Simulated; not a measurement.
# Se6Ge2N2, r2SCAN: a self-consistent calculation at fixed positions

Program: an electronic-structure code (development build), plane waves with its own PAW datasets. The cell is a known structure type with other elements put in, at an estimated volume, with no exact symmetry. It was generated, and needn't be a real material.

## Input

Lengths are in Å, energies in eV and positions fractional. Keys for the starting density, mixing and convergence are left out.

```yaml
crystal:
  lattice:
    - [6.47898282, -0.0028845, 0.00407749]
    - [-0.0028845, 6.4600366, -0.00879219]
    - [0.0030433, -0.00656299, 4.81749708]
  atoms:
    - { symbol: Se, position: [0.190783, 0.696868, 0.066136] }
    - { symbol: Se, position: [0.697843, 0.793319, 0.934819] }
    - { symbol: Se, position: [0.793084, 0.291971, 0.068039] }
    - { symbol: Se, position: [0.27824, 0.189464, 0.939385] }
    - { symbol: Ge, position: [0.016232, 0.491207, 0.54488] }
    - { symbol: Ge, position: [0.486596, 0.009584, 0.465139] }
    - { symbol: Se, position: [0.982866, 0.999263, 0.508881] }
    - { symbol: Se, position: [0.48559, 0.491171, 0.473774] }
    - { symbol: "N", position: [0.985115, 0.98231, 0.994178] }
    - { symbol: "N", position: [0.496614, 0.502751, 0.995347] }
kpoints:
  mp_grid: { grid: [3, 3, 4], shift: [0.0, 0.0, 0.0] }
magnetization:
  spin_polarized: false
scf:
  occupations: { method: fermi_dirac }
  lower_state_search: "off"
hamiltonian:
  pseudopotentials: { kind: paw }
  xc: r2scan
basis:
  ecutwfc: 500
```

## Result

- Free energy: -42233.7295 eV per cell, -4223.3729 eV per atom (its zero depends on the PAW datasets)
- Energy extrapolated to zero smearing: -42233.5952 eV per cell
- Valence electrons: 134
- k-points at the start of the run: 19
- Spin: not polarised

Electrons near each atom are the smooth valence density's integral over a sphere (radii in Å: Se 1.40, Ge 1.40, N 1.02). The spheres may overlap, only waves up to 11 Å⁻¹ are summed, and the values aren't ionic charges.

| Atom | Electrons |
|---|---|
| Se 1 | 14.75 |
| Se 2 | 14.75 |
| Se 3 | 14.71 |
| Se 4 | 14.73 |
| Ge 5 | 12.30 |
| Ge 6 | 12.29 |
| Se 7 | 14.74 |
| Se 8 | 14.73 |
| N 9 | 4.51 |
| N 10 | 4.46 |

Long-wave Fourier components of the smooth valence density, as its integral over the cell times exp(-iG·r), in electrons:

| h k l | d, Å | Re | Im |
|---|---|---|---|
| 1 0 0 | 6.479 | 1.85 | -1.84 |
| 0 1 0 | 6.460 | 0.73 | -1.40 |
| 0 0 1 | 4.817 | 8.49 | -1.12 |
| 1 -1 0 | 4.577 | 7.61 | 2.11 |
| 1 1 0 | 4.573 | 6.71 | 2.96 |
| 1 0 1 | 3.868 | 1.46 | 4.21 |
| 0 1 -1 | 3.867 | 1.12 | -0.96 |
| 1 0 -1 | 3.864 | 1.47 | -0.78 |
| 0 1 1 | 3.857 | -0.50 | 5.77 |
| 1 -1 1 | 3.323 | -1.07 | 13.6 |
| 1 1 -1 | 3.318 | -2.02 | 14.3 |
| 1 1 1 | 3.315 | 1.38 | -21.7 |
| 1 -1 -1 | 3.313 | 1.38 | -16.8 |
| 2 0 0 | 3.240 | 10.9 | 0.10 |

This state isn't known to be the ground state.
